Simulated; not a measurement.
# Ba2FeMoO6, r2SCAN: a self-consistent calculation at fixed positions

Program: an electronic-structure code (development build), plane waves with its own PAW datasets. The cell is strained, with displaced atoms. It was generated, and needn't be a real material.

## Input

Lengths are in Å, energies in eV and positions fractional. Keys for the starting density, mixing and convergence are left out.

```yaml
crystal:
  lattice:
    - [0.009661, 3.989376, 4.036]
    - [4.064192, -0.019583, 4.065243]
    - [4.038211, 3.992638, 0.006399]
  atoms:
    - { symbol: Ba, position: [0.270441, 0.245466, 0.225343] }
    - { symbol: Ba, position: [0.774629, 0.794404, 0.727969] }
    - { symbol: Fe, position: [0.49958, 0.504312, 0.479018] }
    - { symbol: Mo, position: [0.996331, 0.02469, 0.019106] }
    - { symbol: O, position: [0.750693, 0.292998, 0.212996] }
    - { symbol: O, position: [0.236986, 0.736419, 0.258759] }
    - { symbol: O, position: [0.269994, 0.74665, 0.7383] }
    - { symbol: O, position: [0.740179, 0.262056, 0.759983] }
    - { symbol: O, position: [0.224795, 0.233256, 0.780406] }
    - { symbol: O, position: [0.761927, 0.765649, 0.251903] }
kpoints:
  mp_grid: { grid: [4, 4, 4], shift: [0.5, 0.0, 0.0] }
magnetization:
  spin_polarized: false
scf:
  occupations: { method: fermi_dirac }
  lower_state_search: "off"
hamiltonian:
  pseudopotentials: { kind: paw }
  xc: r2scan
basis:
  ecutwfc: 500
```

## Result

- Free energy: -24801.2989 eV per cell, -2480.1299 eV per atom (its zero depends on the PAW datasets)
- Energy extrapolated to zero smearing: -24801.2926 eV per cell
- Valence electrons: 86
- k-points at the start of the run: 32
- Spin: not polarised

Electrons near each atom are the smooth valence density's integral over a sphere (radii in Å: Ba 1.40, Fe 1.40, Mo 1.40, O 0.95). The spheres may overlap, only waves up to 11 Å⁻¹ are summed, and the values aren't ionic charges.

| Atom | Electrons |
|---|---|
| Ba 1 | 7.42 |
| Ba 2 | 7.42 |
| Fe 3 | 15.95 |
| Mo 4 | 13.56 |
| O 5 | 5.78 |
| O 6 | 5.76 |
| O 7 | 5.65 |
| O 8 | 5.69 |
| O 9 | 5.82 |
| O 10 | 5.69 |

Long-wave Fourier components of the smooth valence density, as its integral over the cell times exp(-iG·r), in electrons:

| h k l | d, Å | Re | Im |
|---|---|---|---|
| 0 1 0 | 4.684 | -2.77 | -1.14 |
| 1 1 1 | 4.653 | -3.20 | -3.59 |
| 0 0 1 | 4.644 | -1.23 | -2.87 |
| 1 0 0 | 4.639 | -2.35 | 0.30 |
| 1 1 0 | 4.047 | 22.7 | -0.43 |
| 0 1 1 | 4.046 | 21.8 | -3.37 |
| 1 0 1 | 4.001 | 21.8 | 0.89 |
| 1 2 1 | 2.874 | 14.9 | -1.38 |
| 0 1 -1 | 2.853 | 14.9 | -7.45 |
| 1 -1 0 | 2.851 | 15.5 | 0.76 |
| 1 0 -1 | 2.849 | 15.5 | -0.35 |
| 1 1 2 | 2.839 | 14.5 | -1.83 |
| 2 1 1 | 2.837 | 15.2 | -3.48 |
| 1 2 0 | 2.449 | -11.0 | -0.39 |

This state isn't known to be the ground state.
